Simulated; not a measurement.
# Ni2Se2, a composed functional +U: a self-consistent calculation at fixed positions

Program: an electronic-structure code (development build), plane waves with its own PAW datasets. The cell is a known structure type with other elements put in, then strained and with its atoms displaced. It was generated, and needn't be a real material.

## Input

Lengths are in Å, energies in eV and positions fractional. Keys for the starting density, mixing and convergence are left out.

```yaml
crystal:
  lattice:
    - [2.746755, -0.010452, 0.011571]
    - [-0.013553, 3.592363, 0.002368]
    - [0.025607, 0.004041, 6.227552]
  atoms:
    - { symbol: Ni, position: [0.00055, 0.472977, 0.44487] }
    - { symbol: Ni, position: [0.497764, 0.012445, 0.557833] }
    - { symbol: Se, position: [0.996731, 0.996043, 0.197666] }
    - { symbol: Se, position: [0.465803, 0.526839, 0.786273] }
kpoints:
  mp_grid: { grid: [7, 5, 3], shift: [0.0, 0.0, 0.5] }
magnetization:
  spin_polarized: false
scf:
  occupations: { method: cold, width: 0.0149 }
  lower_state_search: "off"
hamiltonian:
  pseudopotentials: { kind: paw }
  xc:
    exchange: { pbe: { weight: 1.0, kappa: 0.594, mu: 0.11 } }
    correlation: pbesol
  hubbard:
    projectors: all-electron-ortho-atomic
    sites: [{ species: Ni, l: d, u_eff: 4.08 }]
basis:
  ecutwfc: 420
```

## Result

- Free energy: -22423.9911 eV per cell, -5605.9978 eV per atom (its zero depends on the PAW datasets)
- Energy extrapolated to zero smearing: -22423.9910 eV per cell
- Valence electrons: 68
- k-points at the start of the run: 53
- Spin: not polarised

Electrons near each atom are the smooth valence density's integral over a sphere (radii in Å: Ni 1.38, Se 1.40). The spheres may overlap, only waves up to 11 Å⁻¹ are summed, and the values aren't ionic charges.

| Atom | Electrons |
|---|---|
| Ni 1 | 18.19 |
| Ni 2 | 18.24 |
| Se 3 | 14.99 |
| Se 4 | 15.10 |

Eigenvalues of the Hubbard occupation matrices (for one spin):

- Ni 1 3d: 0.81 0.89 0.92 0.94 0.95
- Ni 2 3d: 0.80 0.89 0.92 0.94 0.95

Long-wave Fourier components of the smooth valence density, as its integral over the cell times exp(-iG·r), in electrons:

| h k l | d, Å | Re | Im |
|---|---|---|---|
| 0 0 1 | 6.227 | -23.5 | 0.66 |
| 0 1 0 | 3.592 | 0.33 | -1.36 |
| 0 0 2 | 3.114 | 2.42 | -2.26 |
| 0 1 1 | 3.114 | -0.92 | -7.66 |
| 0 1 -1 | 3.110 | 2.99 | 15.1 |
| 1 0 0 | 2.747 | 0.24 | -2.20 |
| 1 0 1 | 2.521 | 3.12 | -27.0 |
| 1 0 -1 | 2.505 | -1.32 | 26.5 |
| 0 1 2 | 2.354 | 0.84 | -28.6 |
| 0 1 -2 | 2.351 | 0.53 | 21.0 |
| 1 -1 0 | 2.190 | -5.96 | 4.06 |
| 1 1 0 | 2.174 | -5.39 | -0.38 |
| 0 0 3 | 2.076 | -22.2 | -1.52 |
| 1 -1 1 | 2.070 | 22.4 | -0.72 |

This state isn't known to be the ground state.
